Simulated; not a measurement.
# Ba2MnTeO6, r2SCAN: a self-consistent calculation at fixed positions

Program: an electronic-structure code (development build), plane waves with its own PAW datasets. The cell is disordered. It was generated, and needn't be a real material.

## Input

Lengths are in Å, energies in eV and positions fractional. Keys for the starting density, mixing and convergence are left out.

```yaml
crystal:
  lattice:
    - [5.451892, 1.087327, 1.624596]
    - [0.09005, 4.143886, 0.260817]
    - [-0.758425, 0.233794, 6.605402]
  atoms:
    - { symbol: Ba, position: [0.181011, 0.737822, 0.143528] }
    - { symbol: Ba, position: [0.6134, 0.741902, 0.464877] }
    - { symbol: Mn, position: [0.370782, 0.23942, 0.800456] }
    - { symbol: Te, position: [0.091175, 0.821298, 0.694784] }
    - { symbol: O, position: [0.784196, 0.10429, 0.005754] }
    - { symbol: O, position: [0.64352, 0.539744, 0.894826] }
    - { symbol: O, position: [0.924946, 0.393601, 0.75748] }
    - { symbol: O, position: [0.060369, 0.438452, 0.505979] }
    - { symbol: O, position: [0.75881, 0.16714, 0.660035] }
    - { symbol: O, position: [0.799265, 0.217191, 0.245312] }
kpoints:
  mp_grid: { grid: [3, 5, 3], shift: [0.0, 0.5, 0.0] }
magnetization:
  spin_polarized: false
scf:
  occupations: { method: fermi_dirac }
  lower_state_search: "off"
hamiltonian:
  pseudopotentials: { kind: paw }
  xc: r2scan
basis:
  ecutwfc: 500
```

## Result

- Free energy: -26221.0723 eV per cell, -2622.1072 eV per atom (its zero depends on the PAW datasets)
- Energy extrapolated to zero smearing: -26220.9591 eV per cell
- Valence electrons: 87
- k-points at the start of the run: 23
- Spin: not polarised

Electrons near each atom are the smooth valence density's integral over a sphere (radii in Å: Ba 1.40, Mn 1.40, Te 1.40, O 0.95). The spheres may overlap, only waves up to 11 Å⁻¹ are summed, and the values aren't ionic charges.

| Atom | Electrons |
|---|---|
| Ba 1 | 7.45 |
| Ba 2 | 7.48 |
| Mn 3 | 14.22 |
| Te 4 | 14.26 |
| O 5 | 5.39 |
| O 6 | 5.45 |
| O 7 | 5.53 |
| O 8 | 5.60 |
| O 9 | 5.62 |
| O 10 | 5.49 |

Long-wave Fourier components of the smooth valence density, as the integral over the cell of the density times exp(-iG·r), in electrons:

| h k l | d, Å | Re | Im |
|---|---|---|---|
| 0 0 1 | 6.536 | -1.32 | 26.6 |
| 1 0 0 | 5.569 | 9.36 | 2.41 |
| 1 0 1 | 4.623 | 1.20 | 1.68 |
| 0 1 0 | 4.040 | -0.90 | -7.23 |
| 1 0 -1 | 3.937 | -14.2 | -0.69 |
| 1 1 0 | 3.661 | 9.68 | 7.57 |
| 0 1 1 | 3.528 | 8.81 | -6.83 |
| 1 1 1 | 3.434 | 0.47 | -1.23 |
| 0 1 -1 | 3.352 | -4.91 | -5.60 |
| 0 0 2 | 3.268 | -14.3 | -2.14 |
| 1 0 2 | 3.041 | -5.70 | -6.35 |
| 1 1 -1 | 2.999 | 11.6 | 6.52 |
| 1 -1 0 | 2.982 | -8.10 | -5.67 |
| 2 0 0 | 2.784 | -5.44 | -2.46 |

This state isn't known to be the ground state. Spin polarisation was switched off, and a magnetic state may lie much lower.
